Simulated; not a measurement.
# Ru2HoSi2, PBE: a self-consistent calculation at fixed positions

Program: an electronic-structure code (development build), plane waves with its own PAW datasets. The cell matches entry 1539434 of the Crystallography Open Database, at 1.004 times its volume per atom.

## Input

Lengths are in Å, energies in eV and positions fractional. Keys for the starting density, mixing and convergence are left out.

```yaml
crystal:
  lattice:
    - [0.0, 4.129666, 0.0]
    - [4.129666, 0.0, 0.0]
    - [2.064833, 2.064833, -4.75953]
  atoms:
    - { symbol: Ru, position: [0.75, 0.25, 0.5] }
    - { symbol: Ru, position: [0.25, 0.75, 0.5] }
    - { symbol: Ho, position: [0.0, 0.0, 0.0] }
    - { symbol: Si, position: [0.375, 0.375, 0.25] }
    - { symbol: Si, position: [0.625, 0.625, 0.75] }
kpoints:
  mp_grid: { grid: [5, 5, 4], shift: [0.0, 0.0, 0.5] }
magnetization:
  spin_polarized: false
scf:
  occupations: { method: fermi_dirac }
  lower_state_search: "off"
hamiltonian:
  pseudopotentials: { kind: paw }
  xc: pbe
basis:
  ecutwfc: 420
```

## Result

- Free energy: -24350.0107 eV per cell, -4870.0021 eV per atom (its zero depends on the PAW datasets)
- Energy extrapolated to zero smearing: -24349.6314 eV per cell
- Valence electrons: 61
- k-points at the start of the run: 30
- Spin: not polarised

Electrons near each atom are the smooth valence density's integral over a sphere (radii in Å: Ru 1.40, Ho 1.40, Si 1.40). The spheres may overlap, only waves up to 11 Å⁻¹ are summed, and the values aren't ionic charges.

| Atom | Electrons |
|---|---|
| Ru 1 | 15.49 |
| Ru 2 | 15.49 |
| Ho 3 | 18.95 |
| Si 4 | 4.04 |
| Si 5 | 4.04 |

Long-wave Fourier components of the smooth valence density, as its integral over the cell times exp(-iG·r), in electrons:

| h k l | d, Å | Re | Im |
|---|---|---|---|
| 0 0 1 | 4.760 | -8.85 | 0.00 |
| 0 1 0 | 3.788 | 13.0 | 0.00 |
| 0 1 1 | 3.788 | 13.0 | 0.00 |
| 1 0 0 | 3.788 | 13.0 | 0.00 |
| 1 0 1 | 3.788 | 13.0 | 0.00 |
| 1 1 1 | 2.920 | -3.54 | 0.00 |
| 1 -1 0 | 2.920 | -3.54 | 0.00 |
| 0 1 2 | 2.516 | 12.7 | 0.00 |
| 0 1 -1 | 2.516 | 12.7 | 0.00 |
| 1 0 2 | 2.516 | 12.7 | 0.00 |
| 1 0 -1 | 2.516 | 12.7 | 0.00 |
| 1 1 0 | 2.489 | 27.5 | 0.00 |
| 1 1 2 | 2.489 | 27.5 | 0.00 |
| 1 -1 1 | 2.489 | 27.5 | 0.00 |

This state isn't known to be the ground state.
